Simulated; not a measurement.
# GdS, r2SCAN: a self-consistent calculation at fixed positions

Program: an electronic-structure code (development build), plane waves with its own PAW datasets. The cell is a known structure type with other elements put in, at an estimated volume. It was generated, and needn't be a real material.

## Input

Lengths are in Å, energies in eV and positions fractional. Keys for the starting density, mixing and convergence are left out.

```yaml
crystal:
  lattice:
    - [0.0, 2.875082, 2.875082]
    - [2.875082, 0.0, 2.875082]
    - [2.875082, 2.875082, 0.0]
  atoms:
    - { symbol: Gd, position: [0.0, 0.0, 0.0] }
    - { symbol: S, position: [0.5, 0.5, 0.5] }
kpoints:
  mp_grid: { grid: [5, 5, 5], shift: [0.0, 0.0, 0.0] }
magnetization:
  spin_polarized: false
scf:
  occupations: { method: fermi_dirac }
hamiltonian:
  pseudopotentials: { kind: paw }
  xc: r2scan
basis:
  ecutwfc: 500
```

## Result

- Free energy: -10249.1125 eV per cell, -5124.5563 eV per atom (its zero depends on the PAW datasets)
- Energy extrapolated to zero smearing: -10249.0774 eV per cell
- Valence electrons: 24
- k-points at the start of the run: 63 (the crystal's symmetry wasn't imposed)
- Spin: not polarised

Electrons near each atom are the smooth valence density's integral over a sphere (radii in Å: Gd 1.40, S 1.32). The spheres may overlap, only waves up to 11 Å⁻¹ are summed, and the values aren't ionic charges.

| Atom | Electrons |
|---|---|
| Gd 1 | 15.86 |
| S 2 | 5.46 |

Long-wave Fourier components of the smooth valence density, as its integral over the cell times exp(-iG·r), in electrons:

| h k l | d, Å | Re | Im |
|---|---|---|---|
| 0 0 1 | 3.320 | 8.30 | 0.00 |
| 0 1 0 | 3.320 | 8.30 | 0.00 |
| 1 0 0 | 3.320 | 8.30 | 0.00 |
| 1 1 1 | 3.320 | 8.30 | 0.00 |
| 0 1 1 | 2.875 | 12.7 | 0.00 |
| 1 0 1 | 2.875 | 12.7 | 0.00 |
| 1 1 0 | 2.875 | 12.7 | 0.00 |
| 0 1 -1 | 2.033 | 7.67 | 0.00 |
| 1 0 -1 | 2.033 | 7.68 | 0.00 |
| 1 1 2 | 2.033 | 7.66 | 0.00 |
| 1 2 1 | 2.033 | 7.68 | 0.00 |
| 1 -1 0 | 2.033 | 7.69 | 0.00 |
| 2 1 1 | 2.033 | 7.67 | 0.00 |
| 0 1 2 | 1.734 | 4.96 | 0.00 |

This state isn't known to be the ground state.
